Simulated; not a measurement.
# Hg2Yb, HSE06: a self-consistent calculation at fixed positions

Program: an electronic-structure code (development build), plane waves with its own PAW datasets. The cell is a crystal's, with a point defect. It was generated, and needn't be a real material.

## Input

Lengths are in Å, energies in eV and positions fractional. Keys for the starting density, mixing and convergence are left out.

```yaml
crystal:
  lattice:
    - [3.829628, 0.087485, -3.85925]
    - [0.047424, 3.748286, -0.040061]
    - [3.817528, 0.007363, 3.84715]
  atoms:
    - { symbol: Hg, position: [0.997094, 0.990248, 0.037101] }
    - { symbol: Hg, position: [0.491443, 0.987499, 0.530612] }
    - { symbol: Yb, position: [0.001647, 0.50436, 0.474642], spin: 1.0 }
kpoints:
  mp_grid: { grid: [4, 5, 4], shift: [0, 0, 0] }
magnetization:
  spin_polarized: true
scf:
  occupations: { method: fermi_dirac, width: 0.0222 }
hamiltonian:
  pseudopotentials: { kind: paw }
  xc: hse06
basis:
  ecutwfc: 420
```

## Result

- Free energy: -41427.6614 eV per cell, -13809.2205 eV per atom (its zero depends on the PAW datasets)
- Energy extrapolated to zero smearing: -41427.6609 eV per cell
- Valence electrons: 64
- k-points at the start of the run: 42
- Spin: collinear, with every site's spin moment under 0.01 μB

Electrons near each atom are the smooth valence density's integral over a sphere (radii in Å: Hg 1.40, Yb 1.40). The spheres may overlap, only waves up to 11 Å⁻¹ are summed, and the values aren't ionic charges.

| Atom | Electrons |
|---|---|
| Hg 1 | 18.55 |
| Hg 2 | 18.53 |
| Yb 3 | 22.06 |

Long-wave Fourier components of the smooth valence density, as the integral over the cell of the density times exp(-iG·r), in electrons:

| h k l | d, Å | Re | Im |
|---|---|---|---|
| 1 0 0 | 5.435 | 20.9 | -0.83 |
| 0 0 1 | 5.420 | -20.7 | -4.01 |
| 1 0 -1 | 3.853 | 10.3 | 10.5 |
| 1 0 1 | 3.823 | 10.6 | -7.98 |
| 0 1 0 | 3.747 | 10.8 | 2.56 |
| 1 1 0 | 3.133 | -16.8 | -0.04 |
| 0 1 1 | 3.086 | 16.5 | 1.43 |
| 0 1 -1 | 3.078 | 16.3 | -2.80 |
| 1 -1 0 | 3.039 | -16.6 | -0.53 |
| 2 0 0 | 2.717 | 38.5 | 1.32 |
| 1 1 -1 | 2.715 | 37.0 | 4.13 |
| 1 1 1 | 2.710 | 38.1 | -0.54 |
| 0 0 2 | 2.710 | 35.6 | -4.55 |
| 1 -1 -1 | 2.658 | 37.2 | 1.81 |

This state isn't known to be the ground state.
